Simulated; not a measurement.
# Mo2N2Br2, revPBE: a self-consistent calculation at fixed positions

Program: an electronic-structure code (development build), plane waves with its own PAW datasets. The cell is a known structure type with other elements put in, at an estimated volume. It was generated, and needn't be a real material.

## Input

Lengths are in Å, energies in eV and positions fractional. Keys for the starting density, mixing and convergence are left out.

```yaml
crystal:
  lattice:
    - [3.999344, 0.0, 0.0]
    - [0.0, 3.410696, 0.0]
    - [0.0, 0.0, 8.485494]
  atoms:
    - { symbol: Mo, position: [0.0, 0.5, 0.08] }
    - { symbol: Mo, position: [0.5, 0.0, 0.92] }
    - { symbol: "N", position: [0.0, 0.0, 0.95] }
    - { symbol: "N", position: [0.5, 0.5, 0.05] }
    - { symbol: Br, position: [0.0, 0.0, 0.33] }
    - { symbol: Br, position: [0.5, 0.5, 0.67] }
kpoints:
  mp_grid: { grid: [5, 5, 2], shift: [0.5, 0.5, 0.5] }
magnetization:
  spin_polarized: false
scf:
  occupations: { method: cold, width: 0.0409 }
  lower_state_search: "off"
hamiltonian:
  pseudopotentials: { kind: paw }
  xc: revpbe
total_charge: -1
basis:
  ecutwfc: 420
```

## Result

- Free energy: -16259.8253 eV per cell, -2709.9709 eV per atom (its zero depends on the PAW datasets)
- Energy extrapolated to zero smearing: -16259.8245 eV per cell
- Valence electrons: 53
- k-points at the start of the run: 9
- Spin: not polarised

Electrons near each atom are the smooth valence density's integral over a sphere (radii in Å: Mo 1.40, N 1.02, Br 1.40). The spheres may overlap, only waves up to 11 Å⁻¹ are summed, and the values aren't ionic charges.

| Atom | Electrons |
|---|---|
| Mo 1 | 13.27 |
| Mo 2 | 13.27 |
| N 3 | 5.16 |
| N 4 | 5.16 |
| Br 5 | 6.20 |
| Br 6 | 6.20 |

Long-wave Fourier components of the smooth valence density, as its integral over the cell times exp(-iG·r), in electrons:

| h k l | d, Å | Re | Im |
|---|---|---|---|
| 0 0 1 | 8.486 | 25.5 | 0.00 |
| 0 0 2 | 4.243 | 12.7 | 0.00 |
| 1 0 1 | 3.618 | 0.00 | -12.9 |
| 1 0 -1 | 3.618 | 0.00 | 12.9 |
| 0 1 1 | 3.165 | 0.00 | 4.45 |
| 0 1 -1 | 3.165 | 0.00 | -4.45 |
| 1 0 2 | 2.910 | 0.00 | -4.03 |
| 1 0 -2 | 2.910 | 0.00 | 4.03 |
| 0 0 3 | 2.829 | 10.1 | 0.00 |
| 0 1 2 | 2.658 | 0.00 | 18.8 |
| 0 1 -2 | 2.658 | 0.00 | -18.8 |
| 1 1 0 | 2.595 | -2.97 | 0.00 |
| 1 -1 0 | 2.595 | -2.97 | 0.00 |
| 1 1 1 | 2.482 | -7.18 | 0.00 |

This state isn't known to be the ground state.
